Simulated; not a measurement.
# YbIn5Ir, a composed functional: a self-consistent calculation at fixed positions

Program: an electronic-structure code (development build), plane waves with its own PAW datasets. The cell is a known structure type with other elements put in, at an estimated volume. It was generated, and needn't be a real material.

## Input

Lengths are in Å, energies in eV and positions fractional. Keys for the starting density, mixing and convergence are left out.

```yaml
crystal:
  lattice:
    - [4.603716, 0.0, 0.0]
    - [0.0, 4.603716, 0.0]
    - [0.0, 0.0, 7.505905]
  atoms:
    - { symbol: Yb, position: [0.0, 0.0, 0.0] }
    - { symbol: In, position: [0.5, 0.5, 0.0] }
    - { symbol: In, position: [0.5, 0.0, 0.30469] }
    - { symbol: In, position: [0.0, 0.5, 0.30469] }
    - { symbol: In, position: [0.5, 0.0, 0.69531] }
    - { symbol: In, position: [0.0, 0.5, 0.69531] }
    - { symbol: Ir, position: [0.0, 0.0, 0.5] }
kpoints:
  mp_grid: { grid: [4, 4, 3], shift: [0.5, 0.5, 0.5] }
magnetization:
  spin_polarized: false
scf:
  occupations: { method: fermi_dirac }
  lower_state_search: "off"
hamiltonian:
  pseudopotentials: { kind: paw }
  xc:
    exchange: { pbe: { weight: 1.0, kappa: 0.85, mu: 0.1168 } }
    correlation: pbe
basis:
  ecutwfc: 420
```

## Result

- Free energy: -52982.2149 eV per cell, -7568.8878 eV per atom (its zero depends on the PAW datasets)
- Energy extrapolated to zero smearing: -52982.1321 eV per cell
- Valence electrons: 106
- k-points at the start of the run: 6
- Spin: not polarised

Electrons near each atom are the smooth valence density's integral over a sphere (radii in Å: Yb 1.40, In 1.40, Ir 1.40). The spheres may overlap, only waves up to 11 Å⁻¹ are summed, and the values aren't ionic charges.

| Atom | Electrons |
|---|---|
| Yb 1 | 22.05 |
| In 2 | 11.48 |
| In 3 | 11.55 |
| In 4 | 11.55 |
| In 5 | 11.55 |
| In 6 | 11.55 |
| Ir 7 | 16.07 |

Long-wave Fourier components of the smooth valence density, as the integral over the cell of the density times exp(-iG·r), in electrons:

| h k l | d, Å | Re | Im |
|---|---|---|---|
| 0 0 1 | 7.506 | 2.64 | 0.00 |
| 0 1 0 | 4.604 | 23.4 | 0.00 |
| 1 0 0 | 4.604 | 23.4 | 0.00 |
| 0 1 1 | 3.924 | -2.87 | 0.00 |
| 0 1 -1 | 3.924 | -2.87 | 0.00 |
| 1 0 1 | 3.924 | -2.87 | 0.00 |
| 1 0 -1 | 3.924 | -2.87 | 0.00 |
| 0 0 2 | 3.753 | 11.8 | 0.00 |
| 1 1 0 | 3.255 | 3.63 | 0.00 |
| 1 -1 0 | 3.255 | 3.63 | 0.00 |
| 1 1 1 | 2.986 | 24.0 | 0.00 |
| 1 1 -1 | 2.986 | 24.0 | 0.00 |
| 1 -1 1 | 2.986 | 24.0 | 0.00 |
| 1 -1 -1 | 2.986 | 24.0 | 0.00 |

This state isn't known to be the ground state.
